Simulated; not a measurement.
# P2Cr2Se6, a composed functional: a self-consistent calculation at fixed positions

Program: an electronic-structure code (development build), plane waves with its own PAW datasets. The cell is a known structure type with other elements put in, at an estimated volume. It was generated, and needn't be a real material.

## Input

Lengths are in Å, energies in eV and positions fractional. Keys for the starting density, mixing and convergence are left out.

```yaml
crystal:
  lattice:
    - [6.33881092, 0.0, 0.0]
    - [-3.16940546, 5.48957206, 0.0]
    - [-3.16940546, 1.82985769, 6.67775731]
  atoms:
    - { symbol: P, position: [0.5569, 0.4431, 0.6707] }
    - { symbol: Cr, position: [0.8313, 0.1687, 0.4939] }
    - { symbol: Cr, position: [0.1658, 0.8342, 0.4974] }
    - { symbol: Se, position: [0.5697, 0.0582, 0.7438] }
    - { symbol: Se, position: [0.9418, 0.7677, 0.7438] }
    - { symbol: Se, position: [0.2323, 0.4303, 0.7438] }
    - { symbol: P, position: [0.4437, 0.5563, 0.3311] }
    - { symbol: Se, position: [0.4115, 0.917, 0.24] }
    - { symbol: Se, position: [0.083, 0.2545, 0.24] }
    - { symbol: Se, position: [0.7455, 0.5885, 0.24] }
kpoints:
  mp_grid: { grid: [4, 4, 3], shift: [0.0, 0.0, 0.0] }
magnetization:
  spin_polarized: false
scf:
  occupations: { method: gaussian, width: 0.0204 }
  lower_state_search: "off"
hamiltonian:
  pseudopotentials: { kind: paw }
  xc: { exchange: r2scan, correlation: pbesol }
basis:
  ecutwfc: 500
```

## Result

- Free energy: -41200.3286 eV per cell, -4120.0329 eV per atom (its zero depends on the PAW datasets)
- Energy extrapolated to zero smearing: -41200.3264 eV per cell
- Valence electrons: 134
- k-points at the start of the run: 26
- Spin: not polarised

Electrons near each atom are the smooth valence density's integral over a sphere (radii in Å: P 1.39, Cr 1.40, Se 1.40). The spheres may overlap, only waves up to 11 Å⁻¹ are summed, and the values aren't ionic charges.

| Atom | Electrons |
|---|---|
| P 1 | 4.75 |
| Cr 2 | 12.94 |
| Cr 3 | 13.07 |
| Se 4 | 15.06 |
| Se 5 | 15.06 |
| Se 6 | 15.06 |
| P 7 | 5.10 |
| Se 8 | 15.14 |
| Se 9 | 15.14 |
| Se 10 | 15.14 |

Long-wave Fourier components of the smooth valence density, as its integral over the cell times exp(-iG·r), in electrons:

| h k l | d, Å | Re | Im |
|---|---|---|---|
| 0 0 1 | 6.678 | -28.1 | -0.62 |
| 0 1 0 | 5.294 | 7.32 | 3.21 |
| 1 -1 -1 | 5.294 | 7.32 | 3.21 |
| 1 0 0 | 5.294 | 7.32 | -3.21 |
| 0 1 1 | 4.814 | -9.59 | 1.71 |
| 1 0 -1 | 4.814 | -9.59 | -1.71 |
| 1 -1 0 | 4.814 | -9.59 | 1.71 |
| 0 1 -1 | 3.700 | -7.28 | -1.57 |
| 1 -1 -2 | 3.700 | -7.28 | -1.57 |
| 1 0 1 | 3.700 | -7.28 | 1.57 |
| 0 0 2 | 3.339 | -51.1 | -5.98 |
| 0 1 2 | 3.236 | 9.62 | -2.35 |
| 1 0 -2 | 3.236 | 9.62 | 2.35 |
| 1 -1 1 | 3.236 | 9.62 | -2.35 |

This state isn't known to be the ground state.
